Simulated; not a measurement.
# V2F6, r2SCAN +U: a self-consistent calculation at fixed positions

Program: an electronic-structure code (development build), plane waves with its own PAW datasets. The cell matches entry 1000468 of the Crystallography Open Database, at 0.982 times its volume per atom.

## Input

Lengths are in Å, energies in eV and positions fractional. Keys for the starting density, mixing and convergence are left out.

```yaml
crystal:
  lattice:
    - [2.5682764, 1.482792, 4.45207335]
    - [-2.5682764, 1.482792, 4.45207335]
    - [0.0, -2.96559393, 4.45207335]
  atoms:
    - { symbol: V, position: [0.0, 0.0, 0.0], spin: 2.0 }
    - { symbol: V, position: [0.5, 0.5, 0.5], spin: -2.0 }
    - { symbol: F, position: [0.6501, 0.8499, 0.25] }
    - { symbol: F, position: [0.25, 0.6501, 0.8499] }
    - { symbol: F, position: [0.8499, 0.25, 0.6501] }
    - { symbol: F, position: [0.3499, 0.1501, 0.75] }
    - { symbol: F, position: [0.75, 0.3499, 0.1501] }
    - { symbol: F, position: [0.1501, 0.75, 0.3499] }
kpoints:
  mp_grid: { grid: [4, 4, 4], shift: [0.0, 0.0, 0.0] }
magnetization:
  spin_polarized: true
scf:
  occupations: { method: fermi_dirac }
hamiltonian:
  pseudopotentials: { kind: paw }
  xc: r2scan
  hubbard:
    projectors: all-electron-ortho-atomic
    sites: [{ species: V, l: d, u_eff: 6.32 }]
basis:
  ecutwfc: 500
```

## Result

- Free energy: -10695.8857 eV per cell, -1336.9857 eV per atom (its zero depends on the PAW datasets)
- Energy extrapolated to zero smearing: -10695.8857 eV per cell
- Valence electrons: 68
- k-points at the start of the run: 14
- Spin: collinear
- Total spin moment of the cell: about 0.0 μB

Electrons near each atom are the smooth valence density's integral over a sphere (radii in Å: V 1.40, F 0.96). The spheres may overlap, only waves up to 11 Å⁻¹ are summed, and the values aren't ionic charges. The spin moments are the program's own, from other spheres that don't overlap.

| Atom | Electrons | Spin moment, μB |
|---|---|---|
| V 1 | 12.85 | 1.55 |
| V 2 | 12.85 | -1.55 |
| F 3 | 6.83 | 0.00 |
| F 4 | 6.83 | 0.00 |
| F 5 | 6.83 | 0.00 |
| F 6 | 6.83 | 0.00 |
| F 7 | 6.83 | 0.00 |
| F 8 | 6.83 | 0.00 |

Long-wave Fourier components of the smooth valence density, as its integral over the cell times exp(-iG·r), in electrons:

| h k l | d, Å | Re | Im |
|---|---|---|---|
| 1 0 1 | 3.702 | 25.7 | 0.00 |
| 0 1 1 | 3.702 | 25.7 | 0.00 |
| 1 1 0 | 3.702 | 25.7 | 0.00 |
| 1 1 2 | 2.670 | 8.61 | 0.00 |
| 2 1 1 | 2.670 | 8.61 | 0.00 |
| 1 2 1 | 2.670 | 8.61 | 0.00 |
| 0 1 -1 | 2.568 | 1.24 | 0.00 |
| 1 0 -1 | 2.568 | 1.24 | 0.00 |
| 1 -1 0 | 2.568 | 1.24 | 0.00 |
| 2 2 2 | 2.226 | -13.9 | 0.00 |
| 1 0 2 | 2.225 | 19.0 | 0.00 |
| 2 1 0 | 2.225 | 19.0 | 0.00 |
| 0 1 2 | 2.225 | -19.0 | 0.00 |
| 1 2 0 | 2.225 | -19.0 | 0.00 |

This state isn't known to be the ground state.
